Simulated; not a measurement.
# B2Fe2Nb, PBE: a self-consistent calculation at fixed positions

Program: an electronic-structure code (development build), plane waves with its own PAW datasets. The cell is a known structure type with other elements put in, then strained and with its atoms displaced. It was generated, and needn't be a real material.

## Input

Lengths are in Å, energies in eV and positions fractional. Keys for the starting density, mixing and convergence are left out.

```yaml
crystal:
  lattice:
    - [0.005927, 3.463471, -0.001822]
    - [3.379097, 0.005927, -0.020424]
    - [1.719783, 1.737133, -4.493338]
  atoms:
    - { symbol: B, position: [0.38717, 0.380107, 0.256408] }
    - { symbol: B, position: [0.661081, 0.666381, 0.730996] }
    - { symbol: Fe, position: [0.773372, 0.275111, 0.509899] }
    - { symbol: Fe, position: [0.256892, 0.682767, 0.523572] }
    - { symbol: Nb, position: [0.960372, 0.021258, 0.050579] }
kpoints:
  mp_grid: { grid: [6, 6, 4], shift: [0.5, 0.0, 0.0] }
magnetization:
  spin_polarized: false
scf:
  occupations: { method: fermi_dirac }
  lower_state_search: "off"
hamiltonian:
  pseudopotentials: { kind: paw }
  xc: pbe
basis:
  ecutwfc: 420
```

## Result

- Free energy: -13826.0728 eV per cell, -2765.2146 eV per atom (its zero depends on the PAW datasets)
- Energy extrapolated to zero smearing: -13825.9937 eV per cell
- Valence electrons: 51
- k-points at the start of the run: 72
- Spin: not polarised

Electrons near each atom are the smooth valence density's integral over a sphere (radii in Å: B 1.15, Fe 1.40, Nb 1.40). The spheres may overlap, only waves up to 11 Å⁻¹ are summed, and the values aren't ionic charges.

| Atom | Electrons |
|---|---|
| B 1 | 3.13 |
| B 2 | 3.20 |
| Fe 3 | 16.97 |
| Fe 4 | 16.95 |
| Nb 5 | 11.26 |

Long-wave Fourier components of the smooth valence density, as its integral over the cell times exp(-iG·r), in electrons:

| h k l | d, Å | Re | Im |
|---|---|---|---|
| 0 0 1 | 4.482 | -18.5 | -0.11 |
| 1 0 1 | 3.232 | 4.91 | -0.19 |
| 1 0 0 | 3.230 | 6.32 | 2.02 |
| 0 1 1 | 3.175 | 10.1 | -2.76 |
| 0 1 0 | 3.149 | -1.51 | -1.59 |
| 1 1 1 | 2.423 | -12.2 | -0.23 |
| 1 -1 0 | 2.414 | -12.2 | 6.26 |
| 1 0 2 | 2.264 | 4.86 | -1.62 |
| 1 0 -1 | 2.261 | 3.32 | 2.18 |
| 0 1 2 | 2.252 | 0.61 | -2.95 |
| 0 0 2 | 2.241 | 20.2 | -6.67 |
| 0 1 -1 | 2.225 | 11.5 | 1.98 |
| 1 1 2 | 2.140 | 20.5 | -5.00 |
| 1 -1 -1 | 2.133 | 20.3 | 0.49 |

This state isn't known to be the ground state.
